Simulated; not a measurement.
# Pt4Sn4Hf4, a composed functional: a self-consistent calculation at fixed positions

Program: an electronic-structure code (development build), plane waves with its own PAW datasets. The cell is strained, with displaced atoms. It was generated, and needn't be a real material.

## Input

Lengths are in Å, energies in eV and positions fractional. Keys for the starting density, mixing and convergence are left out.

```yaml
crystal:
  lattice:
    - [-3.104866, 3.271122, 6.364687]
    - [3.100936, -3.03162, 6.242971]
    - [3.153505, 3.201975, 0.058893]
  atoms:
    - { symbol: Pt, position: [0.253546, 0.251713, 0.006975] }
    - { symbol: Pt, position: [0.248841, 0.749174, 0.499371] }
    - { symbol: Pt, position: [0.751752, 0.251754, 0.498681] }
    - { symbol: Pt, position: [0.751102, 0.749805, 0.996307] }
    - { symbol: Sn, position: [0.005748, 0.006744, 0.997224] }
    - { symbol: Sn, position: [0.989891, 0.503473, 0.498925] }
    - { symbol: Sn, position: [0.503443, 0.00233, 0.488982] }
    - { symbol: Sn, position: [0.499492, 0.500692, 0.00637] }
    - { symbol: Hf, position: [0.121594, 0.127369, 0.504605] }
    - { symbol: Hf, position: [0.123946, 0.63236, 0.996477] }
    - { symbol: Hf, position: [0.629424, 0.122789, 0.001876] }
    - { symbol: Hf, position: [0.624324, 0.625959, 0.490544] }
kpoints:
  mp_grid: { grid: [3, 3, 4], shift: [0.5, 0.5, 0.0] }
magnetization:
  spin_polarized: false
scf:
  occupations: { method: fermi_dirac, width: 0.0798 }
  lower_state_search: "off"
hamiltonian:
  pseudopotentials: { kind: paw }
  xc: { exchange: rpw86, correlation: lda }
basis:
  ecutwfc: 420
```

## Result

- Free energy: -138798.5685 eV per cell, -11566.5474 eV per atom (its zero depends on the PAW datasets)
- Energy extrapolated to zero smearing: -138798.5079 eV per cell
- Valence electrons: 232
- k-points at the start of the run: 19
- Spin: not polarised

Electrons near each atom are the smooth valence density's integral over a sphere (radii in Å: Pt 1.40, Sn 1.40, Hf 1.40). The spheres may overlap, only waves up to 11 Å⁻¹ are summed, and the values aren't ionic charges.

| Atom | Electrons |
|---|---|
| Pt 1 | 17.10 |
| Pt 2 | 17.13 |
| Pt 3 | 17.14 |
| Pt 4 | 17.14 |
| Sn 5 | 12.65 |
| Sn 6 | 12.61 |
| Sn 7 | 12.61 |
| Sn 8 | 12.61 |
| Hf 9 | 24.32 |
| Hf 10 | 24.29 |
| Hf 11 | 24.31 |
| Hf 12 | 24.33 |

Long-wave Fourier components of the smooth valence density, as the integral over the cell of the density times exp(-iG·r), in electrons:

| h k l | d, Å | Re | Im |
|---|---|---|---|
| 1 0 0 | 7.332 | 0.89 | 1.45 |
| 0 1 0 | 7.147 | 0.41 | 0.47 |
| 1 1 0 | 6.301 | 1.34 | -0.58 |
| 0 0 1 | 4.492 | 0.03 | -1.95 |
| 1 -1 0 | 4.421 | 0.09 | -0.24 |
| 1 0 1 | 3.878 | 0.71 | 1.99 |
| 2 1 0 | 3.834 | 1.49 | -3.00 |
| 0 1 1 | 3.808 | 0.90 | 1.26 |
| 0 1 -1 | 3.799 | 1.22 | -0.20 |
| 1 0 -1 | 3.785 | -1.15 | -3.85 |
| 1 2 0 | 3.755 | -1.36 | 0.83 |
| 1 1 1 | 3.704 | -12.8 | 78.9 |
| 2 0 0 | 3.666 | -12.7 | -77.0 |
| 1 1 -1 | 3.614 | -11.1 | 76.7 |

This state isn't known to be the ground state.
